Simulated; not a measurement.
# ErIr, PBE: a self-consistent calculation at fixed positions

Program: an electronic-structure code (development build), plane waves with its own PAW datasets. The cell is a known structure type with other elements put in, then strained and with its atoms displaced. It was generated, and needn't be a real material.

## Input

Lengths are in Å, energies in eV and positions fractional. Keys for the starting density, mixing and convergence are left out.

```yaml
crystal:
  lattice:
    - [3.763718, -0.00012, -0.000754]
    - [-0.00012, 3.766194, 0.000211]
    - [-0.000754, 0.000211, 3.764526]
  atoms:
    - { symbol: Er, position: [0.599711, 0.553292, 0.522579] }
    - { symbol: Ir, position: [0.999934, 0.948312, 0.018016] }
kpoints:
  mp_grid: { grid: [5, 5, 5], shift: [0.5, 0.5, 0.5] }
magnetization:
  spin_polarized: false
scf:
  occupations: { method: fermi_dirac }
  lower_state_search: "off"
hamiltonian:
  pseudopotentials: { kind: paw }
  xc: pbe
basis:
  ecutwfc: 420
```

## Result

- Free energy: -24021.2741 eV per cell, -12010.6370 eV per atom (its zero depends on the PAW datasets)
- Energy extrapolated to zero smearing: -24020.9715 eV per cell
- Valence electrons: 39
- k-points at the start of the run: 63
- Spin: not polarised

Electrons near each atom are the smooth valence density's integral over a sphere (radii in Å: Er 1.40, Ir 1.40). The spheres may overlap, only waves up to 11 Å⁻¹ are summed, and the values aren't ionic charges.

| Atom | Electrons |
|---|---|
| Er 1 | 19.94 |
| Ir 2 | 15.67 |

Long-wave Fourier components of the smooth valence density, as the integral over the cell of the density times exp(-iG·r), in electrons:

| h k l | d, Å | Re | Im |
|---|---|---|---|
| 0 1 0 | 3.766 | -4.16 | 9.34 |
| 0 0 1 | 3.764 | -4.33 | 0.97 |
| 1 0 0 | 3.764 | -1.29 | 9.74 |
| 0 1 1 | 2.663 | 20.4 | -4.28 |
| 0 1 -1 | 2.662 | 21.0 | 1.15 |
| 1 -1 0 | 2.662 | 21.1 | -6.64 |
| 1 0 -1 | 2.662 | 20.5 | -5.22 |
| 1 1 0 | 2.662 | 15.9 | -8.12 |
| 1 0 1 | 2.661 | 18.3 | -10.2 |
| 1 -1 -1 | 2.174 | -4.73 | 0.31 |
| 1 1 -1 | 2.174 | -1.80 | 11.0 |
| 1 1 1 | 2.173 | 1.28 | 11.4 |
| 1 -1 1 | 2.173 | -4.29 | 1.95 |
| 0 2 0 | 1.883 | 11.5 | -2.85 |

This state isn't known to be the ground state. Spin polarisation was switched off, and a magnetic state may lie much lower.
